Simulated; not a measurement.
# Ge2Pr2, PBE: a self-consistent calculation at fixed positions

Program: an electronic-structure code (development build), plane waves with its own PAW datasets. The cell is strained, with displaced atoms. It was generated, and needn't be a real material.

## Input

Lengths are in Å, energies in eV and positions fractional. Keys for the starting density, mixing and convergence are left out.

```yaml
crystal:
  lattice:
    - [4.573704, -0.0638, -0.105734]
    - [2.365982, -5.802301, -0.111115]
    - [0.096045, -0.04266, -4.112446]
  atoms:
    - { symbol: Ge, position: [0.081737, 0.83103, 0.773] }
    - { symbol: Ge, position: [0.974919, 0.142581, 0.341064] }
    - { symbol: Pr, position: [0.377603, 0.243682, 0.757741] }
    - { symbol: Pr, position: [0.585549, 0.721701, 0.287807] }
kpoints:
  mp_grid: { grid: [4, 3, 5], shift: [0.0, 0.5, 0.0] }
magnetization:
  spin_polarized: false
scf:
  occupations: { method: fermi_dirac }
  lower_state_search: "off"
hamiltonian:
  pseudopotentials: { kind: paw }
  xc: pbe
basis:
  ecutwfc: 420
```

## Result

- Free energy: -22460.4122 eV per cell, -5615.1030 eV per atom (its zero depends on the PAW datasets)
- Energy extrapolated to zero smearing: -22459.9473 eV per cell
- Valence electrons: 54
- k-points at the start of the run: 31
- Spin: not polarised

Electrons near each atom are the smooth valence density's integral over a sphere (radii in Å: Ge 1.40, Pr 1.40). The spheres may overlap, only waves up to 11 Å⁻¹ are summed, and the values aren't ionic charges.

| Atom | Electrons |
|---|---|
| Ge 1 | 12.97 |
| Ge 2 | 13.00 |
| Pr 3 | 10.41 |
| Pr 4 | 10.40 |

Long-wave Fourier components of the smooth valence density, as the integral over the cell of the density times exp(-iG·r), in electrons:

| h k l | d, Å | Re | Im |
|---|---|---|---|
| 0 1 0 | 5.768 | 12.5 | 1.01 |
| 1 1 0 | 4.287 | 9.37 | -3.80 |
| 1 0 0 | 4.209 | 8.28 | -5.35 |
| 0 0 1 | 4.109 | -6.02 | 1.90 |
| 0 1 1 | 3.378 | -5.54 | 4.83 |
| 0 1 -1 | 3.316 | 0.76 | 2.98 |
| 1 1 1 | 3.044 | -22.0 | 5.80 |
| 1 0 1 | 2.993 | 9.50 | -1.40 |
| 1 2 0 | 2.982 | 7.99 | 3.14 |
| 1 -1 0 | 2.904 | 11.5 | -1.18 |
| 1 1 -1 | 2.894 | 16.3 | 5.41 |
| 1 0 -1 | 2.889 | -15.1 | -3.15 |
| 0 2 0 | 2.884 | -17.4 | -3.44 |
| 1 2 1 | 2.467 | -19.9 | 5.05 |

This state isn't known to be the ground state. Spin polarisation was switched off, and a magnetic state may lie much lower.
